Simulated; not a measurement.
# AsGa2Te4, a composed functional: a self-consistent calculation at fixed positions

Program: an electronic-structure code (development build), plane waves with its own PAW datasets. The cell is a known structure type with other elements put in, then strained and with its atoms displaced. It was generated, and needn't be a real material.

## Input

Lengths are in Å, energies in eV and positions fractional. Keys for the starting density, mixing and convergence are left out.

```yaml
crystal:
  lattice:
    - [-0.021955, 6.234985, 0.120216]
    - [5.850693, -0.021955, 0.151878]
    - [2.767177, 2.990009, -5.880703]
  atoms:
    - { symbol: As, position: [0.047497, 0.036116, 0.937658] }
    - { symbol: Ga, position: [0.73551, 0.236211, 0.512779] }
    - { symbol: Ga, position: [0.569367, 0.537388, 0.985009] }
    - { symbol: Te, position: [0.412169, 0.432486, 0.707484] }
    - { symbol: Te, position: [0.627979, 0.158632, 0.276369] }
    - { symbol: Te, position: [0.935908, 0.864251, 0.702545] }
    - { symbol: Te, position: [0.10806, 0.700322, 0.320036] }
kpoints:
  mp_grid: { grid: [3, 4, 3], shift: [0.5, 0.0, 0.0] }
magnetization:
  spin_polarized: false
scf:
  occupations: { method: gaussian, width: 0.047 }
  lower_state_search: "off"
hamiltonian:
  pseudopotentials: { kind: paw }
  xc: { exchange: r2scan, correlation: pbesol }
basis:
  ecutwfc: 500
```

## Result

- Free energy: -40476.4158 eV per cell, -5782.3451 eV per atom (its zero depends on the PAW datasets)
- Energy extrapolated to zero smearing: -40476.4144 eV per cell
- Valence electrons: 105
- k-points at the start of the run: 19
- Spin: not polarised

Electrons near each atom are the smooth valence density's integral over a sphere (radii in Å: As 1.40, Ga 1.40, Te 1.40). The spheres may overlap, only waves up to 11 Å⁻¹ are summed, and the values aren't ionic charges.

| Atom | Electrons |
|---|---|
| As 1 | 13.88 |
| Ga 2 | 12.27 |
| Ga 3 | 11.91 |
| Te 4 | 14.14 |
| Te 5 | 14.34 |
| Te 6 | 14.21 |
| Te 7 | 13.99 |

Long-wave Fourier components of the smooth valence density, as its integral over the cell times exp(-iG·r), in electrons:

| h k l | d, Å | Re | Im |
|---|---|---|---|
| 0 0 1 | 6.008 | -3.45 | 7.33 |
| 1 0 0 | 5.622 | 3.11 | 11.7 |
| 1 0 1 | 5.446 | 2.58 | -3.56 |
| 0 1 0 | 5.364 | 2.36 | -5.53 |
| 0 1 1 | 5.154 | -1.06 | 3.27 |
| 1 -1 0 | 4.282 | 12.5 | -15.5 |
| 1 1 1 | 4.245 | 6.34 | -17.5 |
| 1 1 0 | 3.575 | 42.7 | 29.7 |
| 1 -1 1 | 3.504 | 25.6 | 43.1 |
| 1 -1 -1 | 3.470 | 32.7 | -40.3 |
| 1 0 -1 | 3.430 | -3.85 | -10.1 |
| 0 1 -1 | 3.385 | 2.05 | 7.64 |
| 1 1 2 | 3.368 | 15.4 | -33.8 |
| 1 0 2 | 3.311 | 4.25 | 18.1 |

This state isn't known to be the ground state.
